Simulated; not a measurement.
# Nb2P2, BLYP: a self-consistent calculation at fixed positions

Program: an electronic-structure code (development build), plane waves with its own PAW datasets. The cell matches entry 9008973 of the Crystallography Open Database, at 0.985 times its volume per atom.

## Input

Lengths are in Å, energies in eV and positions fractional. Keys for the starting density, mixing and convergence are left out.

```yaml
crystal:
  lattice:
    - [0.0, 3.307946, 0.0]
    - [3.307946, 0.0, 0.0]
    - [1.653973, 1.653973, -5.660815]
  atoms:
    - { symbol: Nb, position: [0.0, 0.0, 0.0] }
    - { symbol: Nb, position: [0.75, 0.25, 0.5] }
    - { symbol: P, position: [0.5, 0.5, 0.0] }
    - { symbol: P, position: [0.25, 0.75, 0.5] }
kpoints:
  mp_grid: { grid: [6, 6, 3], shift: [0.0, 0.0, 0.5] }
magnetization:
  spin_polarized: false
scf:
  occupations: { method: fermi_dirac, width: 0.0281 }
  lower_state_search: "off"
hamiltonian:
  pseudopotentials: { kind: paw }
  xc: blyp
basis:
  ecutwfc: 420
```

## Result

- Free energy: -10649.6948 eV per cell, -2662.4237 eV per atom (its zero depends on the PAW datasets)
- Energy extrapolated to zero smearing: -10649.6917 eV per cell
- Valence electrons: 36
- k-points at the start of the run: 34
- Spin: not polarised

Electrons near each atom are the smooth valence density's integral over a sphere (radii in Å: Nb 1.40, P 1.39). The spheres may overlap, only waves up to 11 Å⁻¹ are summed, and the values aren't ionic charges.

| Atom | Electrons |
|---|---|
| Nb 1 | 11.81 |
| Nb 2 | 11.81 |
| P 3 | 5.26 |
| P 4 | 5.26 |

Long-wave Fourier components of the smooth valence density, as its integral over the cell times exp(-iG·r), in electrons:

| h k l | d, Å | Re | Im |
|---|---|---|---|
| 0 1 0 | 3.175 | 5.24 | -5.24 |
| 0 1 1 | 3.175 | 5.24 | 5.24 |
| 1 0 0 | 3.175 | 5.24 | 5.24 |
| 1 0 1 | 3.175 | 5.24 | -5.24 |
| 0 0 2 | 2.830 | 16.1 | 0.00 |
| 0 1 2 | 2.488 | 4.24 | -4.24 |
| 0 1 -1 | 2.488 | 4.24 | 4.24 |
| 1 0 2 | 2.488 | 4.24 | 4.24 |
| 1 0 -1 | 2.488 | 4.24 | -4.24 |
| 1 1 0 | 2.162 | 9.70 | 0.00 |
| 1 1 2 | 2.162 | 9.69 | 0.00 |
| 1 -1 1 | 2.162 | 9.70 | 0.00 |
| 1 -1 -1 | 2.162 | 9.70 | 0.00 |
| 0 1 3 | 1.869 | 3.01 | 3.01 |

This state isn't known to be the ground state.
